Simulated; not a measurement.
# Co2Se2, PBE +U: a self-consistent calculation at fixed positions

Program: an electronic-structure code (development build), plane waves with its own PAW datasets. The cell is a known structure type with other elements put in, at an estimated volume. It was generated, and needn't be a real material.

## Input

Lengths are in Å, energies in eV and positions fractional. Keys for the starting density, mixing and convergence are left out.

```yaml
crystal:
  lattice:
    - [5.25554545, 2.62777273, 2.62777273]
    - [2.62777273, 5.25554545, 2.62777273]
    - [2.62777273, 2.62777273, 5.25554545]
  atoms:
    - { symbol: Co, position: [0.0, 0.0, 0.0], spin: 3.0 }
    - { symbol: Co, position: [0.5, 0.5, 0.5], spin: 3.0 }
    - { symbol: Se, position: [0.25, 0.25, 0.25] }
    - { symbol: Se, position: [0.75, 0.75, 0.75] }
kpoints:
  mp_grid: { grid: [6, 6, 6], shift: [0.5, 0.5, 0.5] }
magnetization:
  spin_polarized: true
scf:
  occupations: { method: fermi_dirac, width: 0.0135 }
hamiltonian:
  pseudopotentials: { kind: paw }
  xc: pbe
  hubbard:
    projectors: all-electron-ortho-atomic
    sites: [{ species: Co, l: d, u_eff: 5.23 }]
basis:
  ecutwfc: 420
```

## Result

- Free energy: -21186.8847 eV per cell, -5296.7212 eV per atom (its zero depends on the PAW datasets)
- Energy extrapolated to zero smearing: -21186.8847 eV per cell
- Valence electrons: 66
- k-points at the start of the run: 108 (the crystal's symmetry wasn't imposed)
- Spin: collinear
- Total spin moment of the cell: about 0.0 μB

Electrons near each atom are the smooth valence density's integral over a sphere (radii in Å: Co 1.39, Se 1.40). The spheres may overlap, only waves up to 11 Å⁻¹ are summed, and the values aren't ionic charges. The spin moments are the program's own, from other spheres that don't overlap.

| Atom | Electrons | Spin moment, μB |
|---|---|---|
| Co 1 | 16.17 | -2.52 |
| Co 2 | 16.17 | 2.52 |
| Se 3 | 15.25 | 0.00 |
| Se 4 | 15.25 | 0.00 |

Long-wave Fourier components of the smooth valence density, as the integral over the cell of the density times exp(-iG·r), in electrons:

| h k l | d, Å | Re | Im |
|---|---|---|---|
| 2 2 2 | 3.034 | 3.01 | 0.00 |
| 0 1 1 | 3.034 | 3.01 | 0.00 |
| 1 1 0 | 3.034 | 3.08 | 0.00 |
| 1 0 1 | 3.034 | 3.01 | 0.00 |
| 1 2 1 | 2.628 | 43.0 | 0.00 |
| 1 1 2 | 2.628 | 43.0 | 0.00 |
| 2 1 1 | 2.628 | 43.0 | 0.00 |
| 2 3 3 | 1.858 | 32.2 | 0.00 |
| 3 3 2 | 1.858 | 32.5 | 0.00 |
| 3 2 3 | 1.858 | 32.2 | 0.00 |
| 1 -1 0 | 1.858 | 32.2 | 0.00 |
| 0 1 -1 | 1.858 | 32.5 | 0.00 |
| 1 0 -1 | 1.858 | 32.5 | 0.00 |
| 3 4 3 | 1.585 | 3.34 | 0.00 |

This state isn't known to be the ground state.
